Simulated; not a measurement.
# CH4, PBE0: a self-consistent calculation at fixed positions

Program: an electronic-structure code (development build), plane waves with its own PAW datasets. The system is an isolated atom, molecule or cluster in a periodic box.

## Input

Lengths are in Å, energies in eV and positions fractional. Keys for the starting density, mixing and convergence are left out.

```yaml
crystal:
  lattice:
    - [11.786411, 0.0, 0.0]
    - [0.0, 11.738442, 0.0]
    - [0.0, 0.0, 11.599876]
  atoms:
    - { symbol: C, position: [0.486109282, 0.518428636, 0.52594105] }
    - { symbol: H, position: [0.463094395, 0.429794658, 0.562439317] }
    - { symbol: H, position: [0.428045427, 0.570205342, 0.560373833] }
    - { symbol: H, position: [0.487277037, 0.522101843, 0.434928734] }
    - { symbol: H, position: [0.571954573, 0.534713236, 0.565071266] }
kpoints:
  mp_grid: { grid: [1, 1, 1], shift: [0, 0, 0] }
magnetization:
  spin_polarized: false
scf:
  occupations: { method: fixed }
hamiltonian:
  pseudopotentials: { kind: paw }
  xc: pbe0
basis:
  ecutwfc: 420
```

## Result

- Free energy: -315.6732 eV per cell, -63.1346 eV per atom (its zero depends on the PAW datasets)
- Valence electrons: 8
- k-points at the start of the run: 1
- Spin: not polarised

Electrons near each atom are the smooth valence density's integral over a sphere (radii in Å: C 1.06, H 0.66). The spheres may overlap, only waves up to 11 Å⁻¹ are summed, and the values aren't ionic charges.

| Atom | Electrons |
|---|---|
| C 1 | 4.64 |
| H 2 | 0.80 |
| H 3 | 1.00 |
| H 4 | 0.91 |
| H 5 | 0.83 |

Long-wave Fourier components of the smooth valence density, as its integral over the cell times exp(-iG·r), in electrons:

| h k l | d, Å | Re | Im |
|---|---|---|---|
| 1 0 0 | 11.786 | -7.52 | -0.63 |
| 0 1 0 | 11.738 | -7.51 | 0.79 |
| 0 0 1 | 11.600 | -7.41 | 1.35 |
| 1 1 0 | 8.317 | 7.10 | -0.15 |
| 1 -1 0 | 8.317 | 7.03 | 1.28 |
| 1 0 1 | 8.268 | 7.06 | -0.64 |
| 1 0 -1 | 8.268 | 6.88 | 1.83 |
| 0 1 1 | 8.251 | 6.86 | -1.97 |
| 0 1 -1 | 8.251 | 7.06 | 0.51 |
| 1 1 1 | 6.759 | -6.58 | 1.27 |
| 1 1 -1 | 6.759 | -6.59 | -0.99 |
| 1 -1 1 | 6.759 | -6.67 | -0.06 |
| 1 -1 -1 | 6.759 | -6.36 | -2.33 |
| 2 0 0 | 5.893 | 6.25 | 1.14 |

This state isn't known to be the ground state.
